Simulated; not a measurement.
# Na6P2S8, r2SCAN: a self-consistent calculation at fixed positions

Program: an electronic-structure code (development build), plane waves with its own PAW datasets. The cell is a slab in vacuum. It was generated, and needn't be a real material.

## Input

Lengths are in Å, energies in eV and positions fractional. Keys for the starting density, mixing and convergence are left out.

```yaml
crystal:
  lattice:
    - [7.038624, 0.0, 0.0]
    - [-0.282517, 7.05309, 0.0]
    - [0.0, 0.0, 19.665706]
  atoms:
    - { symbol: Na, position: [0.458489, 0.497809, 0.330022] }
    - { symbol: Na, position: [0.624634, 0.98168, 0.151893] }
    - { symbol: Na, position: [0.112638, 0.993379, 0.150692] }
    - { symbol: Na, position: [0.975003, 0.506118, 0.333218] }
    - { symbol: Na, position: [0.030661, 0.030406, 0.328833] }
    - { symbol: Na, position: [0.465909, 0.483446, 0.152962] }
    - { symbol: P, position: [0.501368, 0.005722, 0.33706] }
    - { symbol: P, position: [0.973258, 0.504341, 0.151035] }
    - { symbol: S, position: [0.151999, 0.358377, 0.225841] }
    - { symbol: S, position: [0.860415, 0.754505, 0.204744] }
    - { symbol: S, position: [0.155595, 0.640712, 0.095911] }
    - { symbol: S, position: [0.807363, 0.302022, 0.094654] }
    - { symbol: S, position: [0.290666, 0.147291, 0.043632] }
    - { symbol: S, position: [0.675299, 0.797449, 0.045825] }
    - { symbol: S, position: [0.362105, 0.883716, 0.283359] }
    - { symbol: S, position: [0.671764, 0.223347, 0.274601] }
kpoints:
  mp_grid: { grid: [3, 3, 1], shift: [0.0, 0.0, 0.0] }
magnetization:
  spin_polarized: false
scf:
  occupations: { method: fermi_dirac }
  lower_state_search: "off"
hamiltonian:
  pseudopotentials: { kind: paw }
  xc: r2scan
basis:
  ecutwfc: 500
```

## Result

- Free energy: -17698.4583 eV per cell, -1106.1536 eV per atom (its zero depends on the PAW datasets)
- Energy extrapolated to zero smearing: -17698.2378 eV per cell
- Valence electrons: 112
- k-points at the start of the run: 5
- Spin: not polarised

Electrons near each atom are the smooth valence density's integral over a sphere (radii in Å: Na 1.40, P 1.39, S 1.32). The spheres may overlap, only waves up to 11 Å⁻¹ are summed, and the values aren't ionic charges.

| Atom | Electrons |
|---|---|
| Na 1 | 8.18 |
| Na 2 | 8.39 |
| Na 3 | 8.34 |
| Na 4 | 8.20 |
| Na 5 | 8.16 |
| Na 6 | 8.22 |
| P 7 | 5.41 |
| P 8 | 5.26 |
| S 9 | 5.36 |
| S 10 | 5.32 |
| S 11 | 5.56 |
| S 12 | 5.25 |
| S 13 | 4.88 |
| S 14 | 4.90 |
| S 15 | 5.98 |
| S 16 | 5.28 |

Long-wave Fourier components of the smooth valence density, as its integral over the cell times exp(-iG·r), in electrons:

| h k l | d, Å | Re | Im |
|---|---|---|---|
| 0 0 1 | 19.666 | 24.8 | -86.0 |
| 0 0 2 | 9.833 | -32.6 | -19.9 |
| 0 1 0 | 7.053 | 1.49 | -1.70 |
| 1 0 0 | 7.033 | 1.87 | -2.36 |
| 0 1 1 | 6.639 | 1.62 | 2.22 |
| 0 1 -1 | 6.639 | 5.35 | 1.79 |
| 1 0 1 | 6.622 | -2.96 | -1.33 |
| 1 0 -1 | 6.622 | 0.97 | 3.91 |
| 0 0 3 | 6.555 | 4.93 | -7.37 |
| 0 1 2 | 5.731 | 5.11 | -1.15 |
| 0 1 -2 | 5.731 | -1.27 | 5.25 |
| 1 0 2 | 5.720 | -0.13 | 1.32 |
| 1 0 -2 | 5.720 | -5.19 | 1.13 |
| 1 -1 0 | 5.083 | 2.53 | 0.96 |

This state isn't known to be the ground state.
